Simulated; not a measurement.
# Au4Ba2P8, LDA: a self-consistent calculation at fixed positions

Program: an electronic-structure code (development build), plane waves with its own PAW datasets. The cell is a slab in vacuum. It was generated, and needn't be a real material.

## Input

Lengths are in Å, energies in eV and positions fractional. Keys for the starting density, mixing and convergence are left out.

```yaml
crystal:
  lattice:
    - [9.167895, 0.0, 0.0]
    - [-0.132226, 11.667586, 0.0]
    - [0.0, 0.0, 16.90504704]
  atoms:
    - { symbol: Au, position: [0.608783, 0.486814, 0.56868262] }
    - { symbol: Au, position: [0.656066, 0.914201, 0.43486694] }
    - { symbol: Au, position: [0.860651, 0.384208, 0.43131738] }
    - { symbol: Au, position: [0.900074, 0.024895, 0.56122736] }
    - { symbol: Ba, position: [0.647595, 0.219739, 0.50203361] }
    - { symbol: Ba, position: [0.872162, 0.719589, 0.48740438] }
    - { symbol: P, position: [0.518491, 0.599181, 0.45061738] }
    - { symbol: P, position: [0.268349, 0.535919, 0.49583665] }
    - { symbol: P, position: [0.248224, 0.852405, 0.49763074] }
    - { symbol: P, position: [0.505473, 0.846562, 0.5495016] }
    - { symbol: P, position: [0.00861, 0.319073, 0.56015816] }
    - { symbol: P, position: [0.219729, 0.363677, 0.50691711] }
    - { symbol: P, position: [0.244714, 0.072369, 0.49115249] }
    - { symbol: P, position: [0.997639, 0.075473, 0.4504267] }
kpoints:
  mp_grid: { grid: [2, 2, 1], shift: [0.5, 0.5, 0.0] }
magnetization:
  spin_polarized: false
scf:
  occupations: { method: fermi_dirac }
hamiltonian:
  pseudopotentials: { kind: paw }
  xc: lda
basis:
  ecutwfc: 420
```

## Result

- Free energy: -68814.2018 eV per cell, -4915.3001 eV per atom (its zero depends on the PAW datasets)
- Energy extrapolated to zero smearing: -68814.0052 eV per cell
- Valence electrons: 136
- k-points at the start of the run: 2
- Spin: not polarised

Electrons near each atom are the smooth valence density's integral over a sphere (radii in Å: Au 1.40, Ba 1.40, P 1.39). The spheres may overlap, only waves up to 11 Å⁻¹ are summed, and the values aren't ionic charges.

| Atom | Electrons |
|---|---|
| Au 1 | 17.70 |
| Au 2 | 17.73 |
| Au 3 | 17.72 |
| Au 4 | 17.90 |
| Ba 5 | 7.31 |
| Ba 6 | 7.26 |
| P 7 | 4.01 |
| P 8 | 4.38 |
| P 9 | 4.00 |
| P 10 | 4.02 |
| P 11 | 4.18 |
| P 12 | 4.60 |
| P 13 | 4.08 |
| P 14 | 4.51 |

Long-wave Fourier components of the smooth valence density, as its integral over the cell times exp(-iG·r), in electrons:

| h k l | d, Å | Re | Im |
|---|---|---|---|
| 0 0 1 | 16.905 | -125 | -1.03 |
| 0 1 0 | 11.668 | 2.29 | -7.85 |
| 0 1 1 | 9.602 | -0.80 | 5.40 |
| 0 1 -1 | 9.602 | -4.32 | 8.50 |
| 1 0 0 | 9.167 | 3.41 | 46.1 |
| 0 0 2 | 8.453 | 96.1 | 1.76 |
| 1 0 1 | 8.059 | 0.17 | -42.5 |
| 1 0 -1 | 8.059 | -6.60 | -39.7 |
| 1 -1 0 | 7.248 | 8.48 | 18.1 |
| 1 1 0 | 7.169 | 15.3 | -14.3 |
| 0 1 2 | 6.845 | 0.03 | -2.09 |
| 0 1 -2 | 6.845 | 6.32 | -7.13 |
| 1 -1 1 | 6.662 | -3.53 | -2.75 |
| 1 -1 -1 | 6.662 | -12.0 | -29.5 |

This state isn't known to be the ground state.
